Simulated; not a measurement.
# Sb2Be2Na2, r2SCAN: a self-consistent calculation at fixed positions

Program: an electronic-structure code (development build), plane waves with its own PAW datasets. The cell is strained, with displaced atoms. It was generated, and needn't be a real material.

## Input

Lengths are in Å, energies in eV and positions fractional. Keys for the starting density, mixing and convergence are left out.

```yaml
crystal:
  lattice:
    - [4.218843, -0.00693, -0.003734]
    - [-2.115423, 3.660418, 0.003837]
    - [-0.008397, 0.005115, 9.520416]
  atoms:
    - { symbol: Sb, position: [0.272703, 0.636993, 0.242825] }
    - { symbol: Sb, position: [0.641704, 0.286245, 0.73511] }
    - { symbol: Be, position: [0.308121, 0.623431, 0.772227] }
    - { symbol: Be, position: [0.628914, 0.30597, 0.25466] }
    - { symbol: Na, position: [0.962002, 0.998029, 0.023894] }
    - { symbol: Na, position: [0.009037, 0.006166, 0.485153] }
kpoints:
  mp_grid: { grid: [5, 5, 2], shift: [0.0, 0.5, 0.5] }
magnetization:
  spin_polarized: false
scf:
  occupations: { method: fermi_dirac, width: 0.1396 }
  lower_state_search: "off"
hamiltonian:
  pseudopotentials: { kind: paw }
  xc: r2scan
basis:
  ecutwfc: 500
```

## Result

- Free energy: -16163.6614 eV per cell, -2693.9436 eV per atom (its zero depends on the PAW datasets)
- Energy extrapolated to zero smearing: -16163.6559 eV per cell
- Valence electrons: 52
- k-points at the start of the run: 25
- Spin: not polarised

Electrons near each atom are the smooth valence density's integral over a sphere (radii in Å: Sb 1.40, Be 1.31, Na 1.40). The spheres may overlap, only waves up to 11 Å⁻¹ are summed, and the values aren't ionic charges.

| Atom | Electrons |
|---|---|
| Sb 1 | 13.32 |
| Sb 2 | 13.25 |
| Be 3 | 1.68 |
| Be 4 | 1.75 |
| Na 5 | 8.21 |
| Na 6 | 8.19 |

Long-wave Fourier components of the smooth valence density, as the integral over the cell of the density times exp(-iG·r), in electrons:

| h k l | d, Å | Re | Im |
|---|---|---|---|
| 0 0 1 | 9.520 | -0.56 | -2.08 |
| 0 0 2 | 4.760 | -11.1 | -3.76 |
| 1 -1 0 | 3.660 | 0.17 | 1.12 |
| 0 1 0 | 3.657 | 4.30 | -2.63 |
| 1 0 0 | 3.649 | 5.22 | -1.10 |
| 1 -1 -1 | 3.418 | -14.1 | 4.01 |
| 0 1 1 | 3.415 | 15.7 | 3.95 |
| 1 -1 1 | 3.414 | 14.2 | 1.65 |
| 0 1 -1 | 3.413 | -16.1 | -0.61 |
| 1 0 -1 | 3.409 | 16.3 | 6.99 |
| 1 0 1 | 3.406 | -15.8 | -5.42 |
| 0 0 3 | 3.174 | 0.69 | -4.50 |
| 1 -1 -2 | 2.904 | 24.1 | 0.71 |
| 0 1 2 | 2.901 | 19.7 | 1.75 |

This state isn't known to be the ground state.
